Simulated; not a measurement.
# B4Ir4Eu2, PBE: a self-consistent calculation at fixed positions

Program: an electronic-structure code (development build), plane waves with its own PAW datasets. The cell is a slab in vacuum. It was generated, and needn't be a real material.

## Input

Lengths are in Å, energies in eV and positions fractional. Keys for the starting density, mixing and convergence are left out.

```yaml
crystal:
  lattice:
    - [5.387533, 0.0, 0.0]
    - [-1.597131, 5.876919, 0.0]
    - [0.0, 0.0, 15.348726]
  atoms:
    - { symbol: B, position: [0.351318, 0.04651, 0.158085] }
    - { symbol: B, position: [0.831537, 0.909818, 0.266927] }
    - { symbol: B, position: [0.94405, 0.704812, 0.036964] }
    - { symbol: B, position: [0.989254, 0.466464, 0.234192] }
    - { symbol: Ir, position: [0.037815, 0.776811, 0.175143] }
    - { symbol: Ir, position: [0.172839, 0.20439, 0.250318] }
    - { symbol: Ir, position: [0.301274, 0.979014, 0.036659] }
    - { symbol: Ir, position: [0.649554, 0.185151, 0.238414] }
    - { symbol: Eu, position: [0.860031, 0.166868, 0.065479] }
    - { symbol: Eu, position: [0.468225, 0.573724, 0.139314] }
kpoints:
  mp_grid: { grid: [4, 3, 1], shift: [0.0, 0.5, 0.0] }
magnetization:
  spin_polarized: false
scf:
  occupations: { method: fermi_dirac }
  lower_state_search: "off"
hamiltonian:
  pseudopotentials: { kind: paw }
  xc: pbe
basis:
  ecutwfc: 420
```

## Result

- Free energy: -65881.9839 eV per cell, -6588.1984 eV per atom (its zero depends on the PAW datasets)
- Energy extrapolated to zero smearing: -65881.0828 eV per cell
- Valence electrons: 114
- k-points at the start of the run: 7
- Spin: not polarised

Electrons near each atom are the smooth valence density's integral over a sphere (radii in Å: B 1.15, Ir 1.40, Eu 1.40). The spheres may overlap, only waves up to 11 Å⁻¹ are summed, and the values aren't ionic charges.

| Atom | Electrons |
|---|---|
| B 1 | 3.67 |
| B 2 | 2.69 |
| B 3 | 2.52 |
| B 4 | 2.95 |
| Ir 5 | 16.45 |
| Ir 6 | 16.20 |
| Ir 7 | 16.18 |
| Ir 8 | 16.19 |
| Eu 9 | 14.77 |
| Eu 10 | 14.74 |

Long-wave Fourier components of the smooth valence density, as its integral over the cell times exp(-iG·r), in electrons:

| h k l | d, Å | Re | Im |
|---|---|---|---|
| 0 0 1 | 15.349 | 54.9 | -80.0 |
| 0 0 2 | 7.674 | -22.5 | -51.4 |
| 0 1 0 | 5.877 | 22.6 | -14.5 |
| 0 1 1 | 5.488 | 0.61 | -7.79 |
| 0 1 -1 | 5.488 | 27.1 | 11.8 |
| 1 0 0 | 5.199 | 6.96 | -8.91 |
| 0 0 3 | 5.116 | -13.9 | 3.93 |
| 1 0 1 | 4.924 | -2.16 | -11.4 |
| 1 0 -1 | 4.924 | 6.22 | -0.78 |
| 0 1 2 | 4.666 | 14.0 | 8.92 |
| 0 1 -2 | 4.666 | -0.10 | 14.7 |
| 1 -1 0 | 4.527 | -1.93 | -8.68 |
| 1 -1 1 | 4.343 | -9.97 | -7.99 |
| 1 -1 -1 | 4.343 | -0.31 | -2.26 |

This state isn't known to be the ground state.
